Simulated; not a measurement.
# Sn2Se4, r2SCAN: a self-consistent calculation at fixed positions

Program: an electronic-structure code (development build), plane waves with its own PAW datasets. The cell is strained, with displaced atoms. It was generated, and needn't be a real material.

## Input

Lengths are in Å, energies in eV and positions fractional. Keys for the starting density, mixing and convergence are left out.

```yaml
crystal:
  lattice:
    - [5.581001, 3.220144, 0.163655]
    - [-1.94653, 3.36944, 0.080815]
    - [3.830512, 0.114267, 6.387979]
  atoms:
    - { symbol: Sn, position: [0.010164, 0.017825, 0.000366] }
    - { symbol: Sn, position: [0.502969, 0.551145, 0.021501] }
    - { symbol: Se, position: [0.083128, 0.640823, 0.225971] }
    - { symbol: Se, position: [0.516284, 0.038659, 0.218527] }
    - { symbol: Se, position: [0.471223, 0.944299, 0.74596] }
    - { symbol: Se, position: [0.990153, 0.35899, 0.756937] }
kpoints:
  mp_grid: { grid: [3, 5, 3], shift: [0.5, 0.5, 0.0] }
magnetization:
  spin_polarized: false
scf:
  occupations: { method: fermi_dirac }
  lower_state_search: "off"
hamiltonian:
  pseudopotentials: { kind: paw }
  xc: r2scan
basis:
  ecutwfc: 500
```

## Result

- Free energy: -33989.6073 eV per cell, -5664.9345 eV per atom (its zero depends on the PAW datasets)
- Energy extrapolated to zero smearing: -33989.6024 eV per cell
- Valence electrons: 92
- k-points at the start of the run: 23
- Spin: not polarised

Electrons near each atom are the smooth valence density's integral over a sphere (radii in Å: Sn 1.40, Se 1.40). The spheres may overlap, only waves up to 11 Å⁻¹ are summed, and the values aren't ionic charges.

| Atom | Electrons |
|---|---|
| Sn 1 | 12.21 |
| Sn 2 | 12.58 |
| Se 3 | 15.20 |
| Se 4 | 15.41 |
| Se 5 | 15.01 |
| Se 6 | 15.03 |

Long-wave Fourier components of the smooth valence density, as its integral over the cell times exp(-iG·r), in electrons:

| h k l | d, Å | Re | Im |
|---|---|---|---|
| 0 0 1 | 6.337 | 29.1 | -1.07 |
| 1 0 1 | 5.857 | -3.76 | 2.14 |
| 1 0 0 | 5.628 | -1.68 | -7.81 |
| 0 1 0 | 3.761 | 8.44 | 3.22 |
| 0 1 -1 | 3.675 | -11.1 | 1.29 |
| 1 0 2 | 3.615 | -0.18 | 11.3 |
| 1 0 -1 | 3.454 | 3.34 | -3.70 |
| 1 -1 1 | 3.332 | -2.66 | 4.01 |
| 1 1 0 | 3.326 | -12.8 | -4.39 |
| 2 0 1 | 3.219 | 2.69 | 0.75 |
| 0 0 2 | 3.168 | -26.8 | -9.49 |
| 1 1 1 | 3.021 | 41.6 | -6.94 |
| 1 -1 0 | 2.961 | -23.3 | 7.18 |
| 1 -1 2 | 2.937 | 50.9 | 2.93 |

This state isn't known to be the ground state.
